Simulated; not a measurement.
# Cs2Pb2S6, PBE: a self-consistent calculation at fixed positions

Program: an electronic-structure code (development build), plane waves with its own PAW datasets. The cell is a known structure type with other elements put in, then strained and with its atoms displaced. It was generated, and needn't be a real material.

## Input

Lengths are in Å, energies in eV and positions fractional. Keys for the starting density, mixing and convergence are left out.

```yaml
crystal:
  lattice:
    - [3.70027, 2.162708, 5.834781]
    - [-3.691881, 2.167266, 5.827756]
    - [0.008142, -4.294533, 5.818223]
  atoms:
    - { symbol: Cs, position: [0.185251, 0.287647, 0.26565] }
    - { symbol: Cs, position: [0.792335, 0.740308, 0.717097] }
    - { symbol: Pb, position: [0.029717, 0.942389, 0.998483] }
    - { symbol: Pb, position: [0.461725, 0.52252, 0.467943] }
    - { symbol: S, position: [0.800685, 0.670599, 0.326466] }
    - { symbol: S, position: [0.273838, 0.758794, 0.688722] }
    - { symbol: S, position: [0.654573, 0.28873, 0.791191] }
    - { symbol: S, position: [0.755775, 0.148347, 0.313251] }
    - { symbol: S, position: [0.20202, 0.286572, 0.79273] }
    - { symbol: S, position: [0.274908, 0.798972, 0.14847] }
kpoints:
  mp_grid: { grid: [3, 3, 3], shift: [0.0, 0.0, 0.5] }
magnetization:
  spin_polarized: false
scf:
  occupations: { method: fermi_dirac }
  lower_state_search: "off"
hamiltonian:
  pseudopotentials: { kind: paw }
  xc: pbe
basis:
  ecutwfc: 420
```

## Result

- Free energy: -40565.1052 eV per cell, -4056.5105 eV per atom (its zero depends on the PAW datasets)
- Energy extrapolated to zero smearing: -40564.9569 eV per cell
- Valence electrons: 82
- k-points at the start of the run: 14
- Spin: not polarised

Electrons near each atom are the smooth valence density's integral over a sphere (radii in Å: Cs 1.40, Pb 1.40, S 1.32). The spheres may overlap, only waves up to 11 Å⁻¹ are summed, and the values aren't ionic charges.

| Atom | Electrons |
|---|---|
| Cs 1 | 6.73 |
| Cs 2 | 6.73 |
| Pb 3 | 12.28 |
| Pb 4 | 12.05 |
| S 5 | 5.21 |
| S 6 | 5.33 |
| S 7 | 5.01 |
| S 8 | 5.10 |
| S 9 | 5.13 |
| S 10 | 5.61 |

Long-wave Fourier components of the smooth valence density, as its integral over the cell times exp(-iG·r), in electrons:

| h k l | d, Å | Re | Im |
|---|---|---|---|
| 0 0 1 | 6.051 | -2.31 | -1.09 |
| 1 0 0 | 6.027 | 3.36 | -5.35 |
| 0 1 0 | 6.027 | -2.51 | 6.28 |
| 1 1 1 | 5.827 | 0.86 | -1.37 |
| 1 1 0 | 5.205 | 17.3 | 3.23 |
| 1 0 1 | 5.173 | 16.8 | -6.42 |
| 0 1 1 | 5.161 | 17.6 | -0.47 |
| 0 1 -1 | 3.723 | 19.2 | 0.19 |
| 1 0 -1 | 3.719 | 17.2 | -3.06 |
| 1 -1 0 | 3.696 | 16.6 | -1.56 |
| 2 1 1 | 3.618 | 18.3 | 5.39 |
| 1 2 1 | 3.613 | 18.8 | 2.35 |
| 1 1 2 | 3.613 | 17.9 | -0.45 |
| 1 1 -1 | 3.178 | 3.21 | 0.56 |

This state isn't known to be the ground state.
